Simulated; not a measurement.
# Br2O2Am2, PBE +U: a self-consistent calculation at fixed positions

Program: an electronic-structure code (development build), plane waves with its own PAW datasets. The cell is a known structure type with other elements put in, at an estimated volume. It was generated, and needn't be a real material.

## Input

Lengths are in Å, energies in eV and positions fractional. Keys for the starting density, mixing and convergence are left out.

```yaml
crystal:
  lattice:
    - [3.715843, 0.0, 0.0]
    - [0.0, 4.138448, 0.0]
    - [0.0, 0.0, 9.105151]
  atoms:
    - { symbol: Br, position: [0.25, 0.25, 0.16758] }
    - { symbol: Br, position: [0.75, 0.75, 0.83242] }
    - { symbol: O, position: [0.75, 0.75, 0.4679] }
    - { symbol: O, position: [0.25, 0.25, 0.5321] }
    - { symbol: Am, position: [0.75, 0.25, 0.39341], spin: 6, spin_axis: [0.13533, 0.89072, 0.43394] }
    - { symbol: Am, position: [0.25, 0.75, 0.60659], spin: 6, spin_axis: [0.53224, -0.5628, 0.63244] }
kpoints:
  mp_grid: { grid: [5, 4, 2], shift: [0.5, 0.5, 0.0] }
magnetization:
  noncollinear: true
  spin_orbit: false
scf:
  occupations: { method: fermi_dirac, width: 0.05 }
hamiltonian:
  pseudopotentials: { kind: paw }
  xc: pbe
  hubbard:
    projectors: all-electron-ortho-atomic
    sites: [{ species: Am, l: f, u_eff: 4.44 }]
basis:
  ecutwfc: 420
```

## Result

- Free energy: -37937.5819 eV per cell, -6322.9303 eV per atom (its zero depends on the PAW datasets)
- Energy extrapolated to zero smearing: -37937.5819 eV per cell
- Valence electrons: 60
- k-points at the start of the run: 40
- Spin: spinor wavefunctions
- Total spin moment of the cell: about (0.0, 0.0, 0.0) μB

Electrons near each atom are the smooth valence density's integral over a sphere (radii in Å: Br 1.40, O 0.95, Am 1.40). The spheres may overlap, only waves up to 11 Å⁻¹ are summed, and the values aren't ionic charges. The spin moments are the program's own, under a smooth weight round each atom that overlaps its neighbours', so an atom can show some of a neighbour's spin and they needn't add up to the total.

| Atom | Electrons | Spin moment (x, y, z), μB |
|---|---|---|
| Br 1 | 6.18 | 0.00, 0.00, 0.00 |
| Br 2 | 6.18 | 0.00, 0.00, 0.00 |
| O 3 | 5.86 | -0.02, 0.06, -0.01 |
| O 4 | 5.86 | 0.02, -0.06, 0.01 |
| Am 5 | 14.66 | -1.36, 4.99, -0.68 |
| Am 6 | 14.66 | 1.36, -4.99, 0.68 |

Eigenvalues of the Hubbard occupation matrices (spin and orbital together):

- Am 5 5f: 0.01 0.01 0.01 0.02 0.03 0.04 0.04 0.08 0.98 0.99 0.99 0.99 0.99 1.00
- Am 6 5f: 0.01 0.01 0.01 0.02 0.03 0.04 0.04 0.08 0.98 0.99 0.99 0.99 0.99 1.00

Long-wave Fourier components of the smooth valence density, as the integral over the cell of the density times exp(-iG·r), in electrons:

| h k l | d, Å | Re | Im |
|---|---|---|---|
| 0 0 1 | 9.105 | -29.3 | 0.00 |
| 0 0 2 | 4.553 | 10.6 | 0.00 |
| 0 1 1 | 3.768 | -18.3 | 0.00 |
| 0 1 -1 | 3.768 | 18.3 | 0.00 |
| 1 0 1 | 3.440 | 7.89 | 0.00 |
| 1 0 -1 | 3.440 | -7.89 | 0.00 |
| 0 1 2 | 3.062 | 8.61 | 0.00 |
| 0 1 -2 | 3.062 | -8.61 | 0.00 |
| 0 0 3 | 3.035 | -6.07 | 0.00 |
| 1 0 2 | 2.879 | -24.1 | 0.00 |
| 1 0 -2 | 2.879 | 24.1 | 0.00 |
| 1 1 0 | 2.765 | 2.28 | 0.00 |
| 1 -1 0 | 2.765 | -2.28 | 0.00 |
| 1 1 1 | 2.646 | -5.60 | 0.00 |

This state isn't known to be the ground state. An open f shell has many self-consistent states, and a run often ends in a higher one.
